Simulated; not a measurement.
# Sc4Ge4Au4, r2SCAN: a self-consistent calculation at fixed positions

Program: an electronic-structure code (development build), plane waves with its own PAW datasets. The cell is a slab in vacuum. It was generated, and needn't be a real material.

## Input

Lengths are in Å, energies in eV and positions fractional. Keys for the starting density, mixing and convergence are left out.

```yaml
crystal:
  lattice:
    - [7.030206, 0.0, 0.0]
    - [-0.100984, -4.292673, 0.0]
    - [0.0, 0.0, 18.809323]
  atoms:
    - { symbol: Sc, position: [0.012066, 0.243947, 0.09919] }
    - { symbol: Sc, position: [0.004579, 0.788338, 0.300593] }
    - { symbol: Sc, position: [0.512615, 0.296675, 0.09699] }
    - { symbol: Sc, position: [0.518635, 0.806633, 0.297339] }
    - { symbol: Ge, position: [0.29093, 0.807734, 0.170066] }
    - { symbol: Ge, position: [0.322197, 0.316969, 0.360382] }
    - { symbol: Ge, position: [0.816969, 0.790195, 0.035181] }
    - { symbol: Ge, position: [0.797895, 0.308141, 0.234427] }
    - { symbol: Au, position: [0.71569, 0.778438, 0.159953] }
    - { symbol: Au, position: [0.693028, 0.275844, 0.363967] }
    - { symbol: Au, position: [0.188091, 0.719551, 0.03614] }
    - { symbol: Au, position: [0.231735, 0.304076, 0.229612] }
kpoints:
  mp_grid: { grid: [3, 4, 1], shift: [0.5, 0.0, 0.0] }
magnetization:
  spin_polarized: false
scf:
  occupations: { method: methfessel_paxton, width: 0.0576 }
  lower_state_search: "off"
hamiltonian:
  pseudopotentials: { kind: paw }
  xc: r2scan
basis:
  ecutwfc: 500
```

## Result

- Free energy: -78430.3338 eV per cell, -6535.8611 eV per atom (its zero depends on the PAW datasets)
- Energy extrapolated to zero smearing: -78430.3315 eV per cell
- Valence electrons: 176
- k-points at the start of the run: 7
- Spin: not polarised

Electrons near each atom are the smooth valence density's integral over a sphere (radii in Å: Sc 1.40, Ge 1.40, Au 1.40). The spheres may overlap, only waves up to 11 Å⁻¹ are summed, and the values aren't ionic charges.

| Atom | Electrons |
|---|---|
| Sc 1 | 9.53 |
| Sc 2 | 9.30 |
| Sc 3 | 9.33 |
| Sc 4 | 9.50 |
| Ge 5 | 13.21 |
| Ge 6 | 12.92 |
| Ge 7 | 12.98 |
| Ge 8 | 13.12 |
| Au 9 | 18.11 |
| Au 10 | 17.92 |
| Au 11 | 17.91 |
| Au 12 | 18.14 |

Long-wave Fourier components of the smooth valence density, as its integral over the cell times exp(-iG·r), in electrons:

| h k l | d, Å | Re | Im |
|---|---|---|---|
| 0 0 1 | 18.809 | 42.1 | -125 |
| 0 0 2 | 9.405 | -31.8 | -24.8 |
| 1 0 0 | 7.028 | -1.00 | 0.82 |
| 1 0 1 | 6.584 | 17.4 | 1.17 |
| 1 0 -1 | 6.584 | 14.2 | -11.6 |
| 0 0 3 | 6.270 | 18.6 | -14.0 |
| 1 0 2 | 5.630 | 5.84 | -11.5 |
| 1 0 -2 | 5.630 | 13.6 | 10.8 |
| 0 0 4 | 4.702 | -6.84 | -21.3 |
| 1 0 3 | 4.679 | 9.80 | 3.50 |
| 1 0 -3 | 4.679 | -2.01 | -3.92 |
| 0 1 0 | 4.293 | -6.72 | 0.80 |
| 0 1 1 | 4.185 | -6.81 | 39.0 |
| 0 1 -1 | 4.185 | 14.4 | 28.6 |

This state isn't known to be the ground state.
